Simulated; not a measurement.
# Cl4Cr2, r2SCAN: a self-consistent calculation at fixed positions

Program: an electronic-structure code (development build), plane waves with its own PAW datasets. The cell is a crystal's, with a point defect. It was generated, and needn't be a real material.

## Input

Lengths are in Å, energies in eV and positions fractional. Keys for the starting density, mixing and convergence are left out.

```yaml
crystal:
  lattice:
    - [5.909432, -0.008865, 0.089591]
    - [-0.00983, 6.717254, -0.075836]
    - [0.052309, -0.039933, 3.572823]
  atoms:
    - { symbol: Cl, position: [0.988367, 0.99632, 0.992171] }
    - { symbol: Cr, position: [0.497272, 0.503114, 0.489888] }
    - { symbol: Cl, position: [0.278357, 0.357479, 0.002027] }
    - { symbol: Cl, position: [0.72555, 0.631567, 0.009838] }
    - { symbol: Cr, position: [0.772132, 0.136829, 0.50257] }
    - { symbol: Cl, position: [0.212186, 0.848638, 0.51578] }
  symmetry: { detect: false, time_reversal: true }
kpoints:
  mp_grid: { grid: [3, 3, 5], shift: [0.5, 0.5, 0.5] }
magnetization:
  spin_polarized: true
scf:
  occupations: { method: cold, width: 0.0143 }
  lower_state_search: "off"
hamiltonian:
  pseudopotentials: { kind: paw }
  xc: r2scan
basis:
  ecutwfc: 500
```

## Result

- Free energy: -11102.5799 eV per cell, -1850.4300 eV per atom (its zero depends on the PAW datasets)
- Energy extrapolated to zero smearing: -11102.5799 eV per cell
- Valence electrons: 56
- k-points at the start of the run: 23
- Spin: collinear
- Total spin moment of the cell: about 0.0 μB

Electrons near each atom are the smooth valence density's integral over a sphere (radii in Å: Cl 1.28, Cr 1.40). The spheres may overlap, only waves up to 11 Å⁻¹ are summed, and the values aren't ionic charges. The spin moments are the program's own, from other spheres that don't overlap.

| Atom | Electrons | Spin moment, μB |
|---|---|---|
| Cl 1 | 6.34 | -0.19 |
| Cr 2 | 13.03 | -3.24 |
| Cl 3 | 6.25 | 0.02 |
| Cl 4 | 6.26 | 0.03 |
| Cr 5 | 12.86 | 3.60 |
| Cl 6 | 6.24 | -0.22 |

Long-wave Fourier components of the smooth valence density, as the integral over the cell of the density times exp(-iG·r), in electrons:

| h k l | d, Å | Re | Im |
|---|---|---|---|
| 0 1 0 | 6.716 | -2.69 | -4.35 |
| 1 0 0 | 5.907 | -5.24 | 6.56 |
| 1 -1 0 | 4.441 | 14.2 | 4.84 |
| 1 1 0 | 4.430 | 24.0 | 4.42 |
| 0 0 1 | 3.571 | -11.9 | -0.19 |
| 0 2 0 | 3.358 | 9.99 | -6.35 |
| 0 1 -1 | 3.183 | -0.08 | 2.71 |
| 0 1 1 | 3.124 | -0.09 | 5.31 |
| 1 0 1 | 3.097 | 10.0 | -4.58 |
| 1 0 -1 | 3.017 | 9.18 | -6.35 |
| 2 0 0 | 2.954 | -5.84 | 2.19 |
| 1 -2 0 | 2.922 | -24.6 | 0.74 |
| 1 2 0 | 2.916 | 12.4 | 0.03 |
| 1 -1 1 | 2.835 | 7.92 | -5.64 |

This state isn't known to be the ground state.
